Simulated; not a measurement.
# H2BiCuO8, PBE +U: a self-consistent calculation at fixed positions

Program: an electronic-structure code (development build), plane waves with its own PAW datasets. The cell is a known structure type with other elements put in, then strained and with its atoms displaced. It was generated, and needn't be a real material.

## Input

Lengths are in Å, energies in eV and positions fractional. Keys for the starting density, mixing and convergence are left out.

```yaml
crystal:
  lattice:
    - [5.934487, 0.037041, -0.01814]
    - [-2.025195, 5.472985, 0.029376]
    - [-0.185108, -1.99975, 4.435175]
  atoms:
    - { symbol: H, position: [0.048685, 0.624748, 0.411075] }
    - { symbol: H, position: [0.38607, 0.582408, 0.887861] }
    - { symbol: Bi, position: [0.706541, 0.093892, 0.639784] }
    - { symbol: Cu, position: [0.214207, 0.100979, 0.148167] }
    - { symbol: O, position: [0.171112, 0.799846, 0.186308] }
    - { symbol: O, position: [0.943886, 0.845121, 0.621018] }
    - { symbol: O, position: [0.796743, 0.367288, 0.121147] }
    - { symbol: O, position: [0.204862, 0.394984, 0.106259] }
    - { symbol: O, position: [0.49804, 0.367877, 0.65472] }
    - { symbol: O, position: [0.663383, 0.816391, 0.094506] }
    - { symbol: O, position: [0.058366, 0.412323, 0.620489] }
    - { symbol: O, position: [0.3686, 0.796902, 0.686201] }
  symmetry: { detect: false, time_reversal: true }
kpoints:
  mp_grid: { grid: [4, 4, 4], shift: [0.5, 0.0, 0.0] }
magnetization:
  spin_polarized: true
scf:
  occupations: { method: fermi_dirac, width: 0.1244 }
  lower_state_search: "off"
hamiltonian:
  pseudopotentials: { kind: paw }
  xc: pbe
  hubbard:
    projectors: all-electron-ortho-atomic
    sites: [{ species: Cu, l: d, u_eff: 2.63 }]
basis:
  ecutwfc: 420
```

## Result

- Free energy: -23563.9485 eV per cell, -1963.6624 eV per atom (its zero depends on the PAW datasets)
- Energy extrapolated to zero smearing: -23563.7581 eV per cell
- Valence electrons: 84
- k-points at the start of the run: 32
- Spin: collinear
- Total spin moment of the cell: about 8.3 μB

Electrons near each atom are the smooth valence density's integral over a sphere (radii in Å: H 0.66, Bi 1.40, Cu 1.40, O 0.95). The spheres may overlap, only waves up to 11 Å⁻¹ are summed, and the values aren't ionic charges. The spin moments are the program's own, from other spheres that don't overlap.

| Atom | Electrons | Spin moment, μB |
|---|---|---|
| H 1 | 0.35 | -0.04 |
| H 2 | 0.35 | -0.05 |
| Bi 3 | 12.61 | -0.01 |
| Cu 4 | 18.94 | 0.59 |
| O 5 | 5.35 | 1.00 |
| O 6 | 5.30 | 0.73 |
| O 7 | 5.31 | 0.82 |
| O 8 | 5.32 | 1.04 |
| O 9 | 5.30 | 0.72 |
| O 10 | 5.24 | 0.82 |
| O 11 | 5.28 | 0.77 |
| O 12 | 5.31 | 0.65 |

Eigenvalues of the Hubbard occupation matrices (spin up; spin down):

- Cu 4 3d: 0.95 0.99 1.00 1.00 1.00; 0.68 0.88 0.90 0.97 0.99

Long-wave Fourier components of the smooth valence density, as its integral over the cell times exp(-iG·r), in electrons:

| h k l | d, Å | Re | Im |
|---|---|---|---|
| 1 0 0 | 5.474 | 4.73 | -10.4 |
| 0 1 0 | 5.011 | 14.1 | -9.83 |
| 1 -1 0 | 4.705 | 0.51 | -0.79 |
| 0 0 1 | 4.443 | 4.65 | -3.19 |
| 0 1 -1 | 4.306 | 4.62 | 1.68 |
| 1 0 -1 | 3.830 | 18.4 | -3.44 |
| 1 -1 1 | 3.648 | -2.19 | -16.5 |
| 1 1 -1 | 3.171 | 11.0 | -25.6 |
| 1 0 1 | 3.164 | -14.3 | -18.9 |
| 1 1 0 | 3.143 | -2.47 | -3.30 |
| 1 -1 -1 | 2.929 | 20.1 | 5.88 |
| 2 -1 0 | 2.920 | -9.66 | -15.6 |
| 0 1 1 | 2.805 | -1.32 | -7.35 |
| 1 -2 1 | 2.773 | 10.3 | -17.4 |

This state isn't known to be the ground state.
